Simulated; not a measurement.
# Sn2PrNi2, PBE: a self-consistent calculation at fixed positions

Program: an electronic-structure code (development build), plane waves with its own PAW datasets. The cell is strained, with displaced atoms. It was generated, and needn't be a real material.

## Input

Lengths are in Å, energies in eV and positions fractional. Keys for the starting density, mixing and convergence are left out.

```yaml
crystal:
  lattice:
    - [0.048693, 4.409175, 0.081501]
    - [4.223105, 0.048693, -0.111904]
    - [2.263872, 2.13573, -5.034977]
  atoms:
    - { symbol: Sn, position: [0.365206, 0.356467, 0.254482] }
    - { symbol: Sn, position: [0.661373, 0.64661, 0.704841] }
    - { symbol: Pr, position: [0.977846, 0.001027, 0.0337] }
    - { symbol: Ni, position: [0.756313, 0.23767, 0.492042] }
    - { symbol: Ni, position: [0.248859, 0.804482, 0.47811] }
kpoints:
  mp_grid: { grid: [5, 5, 4], shift: [0.0, 0.0, 0.0] }
magnetization:
  spin_polarized: false
scf:
  occupations: { method: fermi_dirac }
  lower_state_search: "off"
hamiltonian:
  pseudopotentials: { kind: paw }
  xc: pbe
basis:
  ecutwfc: 420
```

## Result

- Free energy: -30662.7471 eV per cell, -6132.5494 eV per atom (its zero depends on the PAW datasets)
- Energy extrapolated to zero smearing: -30662.5069 eV per cell
- Valence electrons: 77
- k-points at the start of the run: 51
- Spin: not polarised

Electrons near each atom are the smooth valence density's integral over a sphere (radii in Å: Sn 1.40, Pr 1.40, Ni 1.38). The spheres may overlap, only waves up to 11 Å⁻¹ are summed, and the values aren't ionic charges.

| Atom | Electrons |
|---|---|
| Sn 1 | 12.83 |
| Sn 2 | 12.70 |
| Pr 3 | 10.43 |
| Ni 4 | 18.00 |
| Ni 5 | 18.12 |

Long-wave Fourier components of the smooth valence density, as its integral over the cell times exp(-iG·r), in electrons:

| h k l | d, Å | Re | Im |
|---|---|---|---|
| 0 0 1 | 5.012 | -26.6 | -5.45 |
| 1 0 0 | 4.091 | -3.54 | 2.12 |
| 1 0 1 | 3.978 | -8.34 | -1.35 |
| 0 1 1 | 3.963 | -11.1 | -3.12 |
| 0 1 0 | 3.817 | 1.74 | -0.77 |
| 1 1 1 | 3.084 | -5.06 | 1.63 |
| 1 -1 0 | 3.011 | -4.66 | -3.51 |
| 1 0 -1 | 2.712 | 17.9 | -1.16 |
| 0 1 2 | 2.689 | 19.2 | 1.19 |
| 1 -1 -1 | 2.656 | 26.9 | 2.69 |
| 1 1 2 | 2.641 | 29.1 | -0.41 |
| 1 0 2 | 2.615 | 18.6 | 1.22 |
| 1 1 0 | 2.613 | 25.2 | -2.76 |
| 0 1 -1 | 2.554 | 10.1 | 0.63 |

This state isn't known to be the ground state.
